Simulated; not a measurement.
# O6B2Ho2, PBE +U: a self-consistent calculation at fixed positions

Program: an electronic-structure code (development build), plane waves with its own PAW datasets. The cell is a known structure type with other elements put in, at an estimated volume. It was generated, and needn't be a real material.

## Input

Lengths are in Å, energies in eV and positions fractional. Keys for the starting density, mixing and convergence are left out.

```yaml
crystal:
  lattice:
    - [2.026304, 3.50965984, 0.0]
    - [-2.026304, 3.50965984, 0.0]
    - [0.0, 0.0, 8.46090325]
  atoms:
    - { symbol: O, position: [0.148, 0.148, 0.25] }
    - { symbol: O, position: [0.852, 0.296, 0.75] }
    - { symbol: O, position: [0.704, 0.148, 0.25] }
    - { symbol: O, position: [0.852, 0.852, 0.75] }
    - { symbol: O, position: [0.148, 0.704, 0.25] }
    - { symbol: O, position: [0.296, 0.852, 0.75] }
    - { symbol: B, position: [0.3333, 0.3334, 0.25] }
    - { symbol: B, position: [0.6666, 0.6667, 0.75] }
    - { symbol: Ho, position: [0.0, 0.0, 0.0], spin: 4.0 }
    - { symbol: Ho, position: [0.0, 0.0, 0.5], spin: 4.0 }
kpoints:
  mp_grid: { grid: [5, 5, 2], shift: [0.0, 0.0, 0.0] }
magnetization:
  spin_polarized: true
scf:
  occupations: { method: cold, width: 0.148 }
hamiltonian:
  pseudopotentials: { kind: paw }
  xc: pbe
  hubbard:
    projectors: all-electron-ortho-atomic
    sites: [{ species: Ho, l: f, u_eff: 4.3 }]
basis:
  ecutwfc: 420
```

## Result

- Free energy: -26346.7485 eV per cell, -2634.6748 eV per atom (its zero depends on the PAW datasets)
- Energy extrapolated to zero smearing: -26346.7509 eV per cell
- Valence electrons: 84
- k-points at the start of the run: 26 (the crystal's symmetry wasn't imposed)
- Spin: collinear
- Total spin moment of the cell: about 8.9 μB

Electrons near each atom are the smooth valence density's integral over a sphere (radii in Å: O 0.95, B 1.15, Ho 1.40). The spheres may overlap, only waves up to 11 Å⁻¹ are summed, and the values aren't ionic charges. The spin moments are the program's own, from other spheres that don't overlap.

| Atom | Electrons | Spin moment, μB |
|---|---|---|
| O 1 | 5.97 | 0.02 |
| O 2 | 5.97 | 0.01 |
| O 3 | 5.97 | 0.01 |
| O 4 | 5.97 | 0.02 |
| O 5 | 5.97 | 0.01 |
| O 6 | 5.97 | 0.01 |
| B 7 | 6.47 | 0.00 |
| B 8 | 6.47 | 0.00 |
| Ho 9 | 18.82 | 3.96 |
| Ho 10 | 18.82 | 3.96 |

Long-wave Fourier components of the smooth valence density, as its integral over the cell times exp(-iG·r), in electrons:

| h k l | d, Å | Re | Im |
|---|---|---|---|
| 0 0 2 | 4.231 | -2.98 | 0.00 |
| 1 0 0 | 3.510 | 36.8 | 0.00 |
| 0 1 0 | 3.510 | 36.8 | 0.00 |
| 1 1 0 | 3.510 | 36.8 | 0.00 |
| 1 0 1 | 3.242 | -8.47 | 0.00 |
| 1 0 -1 | 3.242 | 8.47 | 0.00 |
| 0 1 1 | 3.242 | -8.47 | 0.00 |
| 0 1 -1 | 3.242 | 8.47 | 0.00 |
| 1 1 1 | 3.242 | 8.48 | 0.00 |
| 1 1 -1 | 3.242 | -8.48 | 0.00 |
| 0 1 2 | 2.701 | 18.5 | 0.00 |
| 0 1 -2 | 2.701 | 18.5 | 0.00 |
| 1 0 2 | 2.701 | 18.5 | 0.00 |
| 1 0 -2 | 2.701 | 18.5 | 0.00 |

This state isn't known to be the ground state. An open f shell has many self-consistent states, and a run often ends in a higher one.
